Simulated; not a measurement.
# SrPt3Al2Bi2Au4, a composed functional: a self-consistent calculation at fixed positions

Program: an electronic-structure code (development build), plane waves with its own PAW datasets. The cell is a stack of two films. It was generated, and needn't be a real material.

## Input

Lengths are in Å, energies in eV and positions fractional. Keys for the starting density, mixing and convergence are left out.

```yaml
crystal:
  lattice:
    - [5.682093, 0.061263, -0.042972]
    - [-2.787991, 4.874956, -0.07284]
    - [-0.069329, -0.175723, 9.013109]
  atoms:
    - { symbol: Sr, position: [0.312828, 0.953032, 0.108388] }
    - { symbol: Pt, position: [0.835557, 0.966576, 0.32072] }
    - { symbol: Pt, position: [0.826328, 0.472809, 0.321508] }
    - { symbol: Pt, position: [0.336244, 0.469397, 0.323395] }
    - { symbol: Al, position: [0.99629, 0.30348, 0.107058] }
    - { symbol: Al, position: [0.666773, 0.632341, 0.104763] }
    - { symbol: Bi, position: [0.376031, 0.56532, 0.754223] }
    - { symbol: Bi, position: [0.708915, 0.229357, 0.880489] }
    - { symbol: Au, position: [0.878335, 0.57519, 0.570515] }
    - { symbol: Au, position: [0.86981, 0.064645, 0.561675] }
    - { symbol: Au, position: [0.369905, 0.072477, 0.563698] }
    - { symbol: Au, position: [0.043729, 0.892128, 0.820983] }
kpoints:
  mp_grid: { grid: [4, 4, 2], shift: [0.5, 0.0, 0.5] }
magnetization:
  spin_polarized: false
scf:
  occupations: { method: fermi_dirac }
  lower_state_search: "off"
hamiltonian:
  pseudopotentials: { kind: paw }
  xc:
    exchange: { pbe: { weight: 1.0, kappa: 0.553, mu: 0.1817 } }
    correlation: lyp
basis:
  ecutwfc: 420
```

## Result

- Free energy: -118770.4676 eV per cell, -9897.5390 eV per atom (its zero depends on the PAW datasets)
- Energy extrapolated to zero smearing: -118770.3831 eV per cell
- Valence electrons: 176
- k-points at the start of the run: 16
- Spin: not polarised

Electrons near each atom are the smooth valence density's integral over a sphere (radii in Å: Sr 1.40, Pt 1.40, Al 1.40, Bi 1.40, Au 1.40). The spheres may overlap, only waves up to 11 Å⁻¹ are summed, and the values aren't ionic charges.

| Atom | Electrons |
|---|---|
| Sr 1 | 8.18 |
| Pt 2 | 17.35 |
| Pt 3 | 17.28 |
| Pt 4 | 16.89 |
| Al 5 | 2.37 |
| Al 6 | 2.20 |
| Bi 7 | 12.68 |
| Bi 8 | 12.99 |
| Au 9 | 18.13 |
| Au 10 | 18.18 |
| Au 11 | 17.77 |
| Au 12 | 17.87 |

Long-wave Fourier components of the smooth valence density, as its integral over the cell times exp(-iG·r), in electrons:

| h k l | d, Å | Re | Im |
|---|---|---|---|
| 0 0 1 | 9.007 | -42.4 | 6.22 |
| 1 0 0 | 4.961 | 20.2 | 17.7 |
| 0 1 0 | 4.902 | 8.39 | -3.45 |
| 1 -1 0 | 4.871 | 4.97 | -13.0 |
| 0 0 2 | 4.504 | -13.2 | 14.3 |
| 1 0 -1 | 4.406 | -17.9 | -16.0 |
| 0 1 -1 | 4.377 | 7.23 | -11.7 |
| 1 -1 1 | 4.296 | 7.02 | -5.03 |
| 1 0 1 | 4.287 | -1.73 | -9.24 |
| 1 -1 -1 | 4.273 | -21.4 | 4.11 |
| 0 1 1 | 4.238 | -1.69 | 19.4 |
| 1 0 -2 | 3.389 | 11.3 | 1.20 |
| 0 1 -2 | 3.382 | 17.2 | 1.11 |
| 1 -1 2 | 3.318 | -27.2 | -4.90 |

This state isn't known to be the ground state.
